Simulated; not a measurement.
# Tl2Sm3Mg3, a composed functional: a self-consistent calculation at fixed positions

Program: an electronic-structure code (development build), plane waves with its own PAW datasets. The cell is a crystal's, with a point defect. It was generated, and needn't be a real material.

## Input

Lengths are in Å, energies in eV and positions fractional. Keys for the starting density, mixing and convergence are left out.

```yaml
crystal:
  lattice:
    - [3.694779, 6.334406, -0.0573]
    - [-3.693174, 6.33348, -0.008586]
    - [-0.029853, -0.023312, 4.635275]
  atoms:
    - { symbol: Tl, position: [0.306505, 0.368722, 0.504507] }
    - { symbol: Tl, position: [0.02448, 0.984525, 0.038784] }
    - { symbol: Sm, position: [0.564078, 0.397194, 0.983792] }
    - { symbol: Sm, position: [0.390633, 0.997863, 0.039844] }
    - { symbol: Sm, position: [0.983427, 0.542781, 0.012747] }
    - { symbol: Mg, position: [0.244888, 0.769015, 0.509991] }
    - { symbol: Mg, position: [0.761587, 0.036787, 0.513795] }
    - { symbol: Mg, position: [0.975618, 0.24913, 0.533793] }
kpoints:
  mp_grid: { grid: [3, 3, 4], shift: [0.5, 0.0, 0.0] }
magnetization:
  spin_polarized: false
scf:
  occupations: { method: fermi_dirac }
hamiltonian:
  pseudopotentials: { kind: paw }
  xc: { exchange: r2scan, correlation: pbe }
basis:
  ecutwfc: 500
```

## Result

- Free energy: -53449.2629 eV per cell, -6681.1579 eV per atom (its zero depends on the PAW datasets)
- Energy extrapolated to zero smearing: -53449.0558 eV per cell
- Valence electrons: 104
- k-points at the start of the run: 19
- Spin: not polarised

Electrons near each atom are the smooth valence density's integral over a sphere (radii in Å: Tl 1.40, Sm 1.40, Mg 1.40). The spheres may overlap, only waves up to 11 Å⁻¹ are summed, and the values aren't ionic charges.

| Atom | Electrons |
|---|---|
| Tl 1 | 11.61 |
| Tl 2 | 11.62 |
| Sm 3 | 13.75 |
| Sm 4 | 13.75 |
| Sm 5 | 13.71 |
| Mg 6 | 9.04 |
| Mg 7 | 8.96 |
| Mg 8 | 9.04 |

Long-wave Fourier components of the smooth valence density, as its integral over the cell times exp(-iG·r), in electrons:

| h k l | d, Å | Re | Im |
|---|---|---|---|
| 1 0 0 | 6.382 | 7.53 | -12.8 |
| 0 1 0 | 6.381 | 3.06 | -13.8 |
| 1 1 0 | 6.334 | 8.66 | 4.98 |
| 0 0 1 | 4.635 | 9.89 | -1.73 |
| 1 0 -1 | 3.780 | -1.48 | 4.52 |
| 0 1 1 | 3.761 | 0.10 | 1.16 |
| 1 1 -1 | 3.759 | -5.85 | -12.1 |
| 0 1 -1 | 3.739 | -5.05 | 9.43 |
| 1 1 1 | 3.722 | -8.02 | -6.80 |
| 1 0 1 | 3.721 | -6.56 | 3.88 |
| 1 -1 0 | 3.694 | -6.48 | -3.91 |
| 2 1 0 | 3.666 | -7.17 | -0.59 |
| 1 2 0 | 3.666 | 9.63 | -8.07 |
| 2 0 0 | 3.191 | 10.9 | 9.62 |

This state isn't known to be the ground state.
